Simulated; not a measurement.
# La6Sb2O6, a composed functional: a self-consistent calculation at fixed positions

Program: an electronic-structure code (development build), plane waves with its own PAW datasets. The cell is a slab in vacuum. It was generated, and needn't be a real material.

## Input

Lengths are in Å, energies in eV and positions fractional. Keys for the starting density, mixing and convergence are left out.

```yaml
crystal:
  lattice:
    - [4.100139, 0.0, 0.0]
    - [-1.927962, 6.889845, 0.0]
    - [0.0, 0.0, 26.95500742]
  atoms:
    - { symbol: La, position: [0.652763, 0.719465, 0.41588855] }
    - { symbol: La, position: [0.420415, 0.177905, 0.3675177] }
    - { symbol: La, position: [0.872819, 0.195227, 0.64233475] }
    - { symbol: La, position: [0.552281, 0.516843, 0.55686581] }
    - { symbol: La, position: [0.29353, 0.00888, 0.51802957] }
    - { symbol: La, position: [0.142594, 0.736051, 0.68361638] }
    - { symbol: Sb, position: [0.143273, 0.564233, 0.3153403] }
    - { symbol: Sb, position: [0.007954, 0.371922, 0.46514858] }
    - { symbol: O, position: [0.276335, 0.886934, 0.43292813] }
    - { symbol: O, position: [0.84088, 0.976824, 0.35551503] }
    - { symbol: O, position: [0.740502, 0.917177, 0.68465971] }
    - { symbol: O, position: [0.721529, 0.838422, 0.51987439] }
    - { symbol: O, position: [0.361295, 0.188963, 0.59364899] }
    - { symbol: O, position: [0.074575, 0.553785, 0.60872027] }
kpoints:
  mp_grid: { grid: [5, 3, 1], shift: [0.0, 0.0, 0.0] }
magnetization:
  spin_polarized: false
scf:
  occupations: { method: fermi_dirac, width: 0.0502 }
  lower_state_search: "off"
hamiltonian:
  pseudopotentials: { kind: paw }
  xc: { exchange: r2scan, correlation: pbe }
efield:
  axis: 3
  dipole_correction: true
  amplitude: 0.292
basis:
  ecutwfc: 500
```

## Result

- Free energy: -54013.2551 eV per cell, -3858.0897 eV per atom (its zero depends on the PAW datasets)
- Energy extrapolated to zero smearing: -54013.2073 eV per cell
- Valence electrons: 132
- k-points at the start of the run: 8
- Spin: not polarised

Electrons near each atom are the smooth valence density's integral over a sphere (radii in Å: La 1.40, Sb 1.40, O 0.95). The spheres may overlap, only waves up to 11 Å⁻¹ are summed, and the values aren't ionic charges.

| Atom | Electrons |
|---|---|
| La 1 | 8.20 |
| La 2 | 8.05 |
| La 3 | 8.22 |
| La 4 | 8.17 |
| La 5 | 8.23 |
| La 6 | 8.16 |
| Sb 7 | 12.93 |
| Sb 8 | 13.22 |
| O 9 | 5.71 |
| O 10 | 5.61 |
| O 11 | 5.72 |
| O 12 | 5.69 |
| O 13 | 5.72 |
| O 14 | 5.68 |

Long-wave Fourier components of the smooth valence density, as its integral over the cell times exp(-iG·r), in electrons:

| h k l | d, Å | Re | Im |
|---|---|---|---|
| 0 0 1 | 26.955 | -96.3 | -0.99 |
| 0 0 2 | 13.477 | 23.8 | 2.42 |
| 0 0 3 | 8.985 | 21.3 | -3.26 |
| 0 1 0 | 6.890 | -2.57 | 6.01 |
| 0 0 4 | 6.739 | -15.3 | 2.52 |
| 0 1 1 | 6.675 | 1.27 | 6.47 |
| 0 1 -1 | 6.675 | 0.15 | -7.57 |
| 0 1 2 | 6.135 | -2.48 | -8.59 |
| 0 1 -2 | 6.135 | 5.39 | -6.29 |
| 0 1 3 | 5.467 | 7.93 | -6.38 |
| 0 1 -3 | 5.467 | -7.19 | 16.4 |
| 0 0 5 | 5.391 | -10.7 | -1.32 |
| 0 1 4 | 4.817 | -9.40 | 18.8 |
| 0 1 -4 | 4.817 | 2.40 | -6.19 |

This state isn't known to be the ground state.
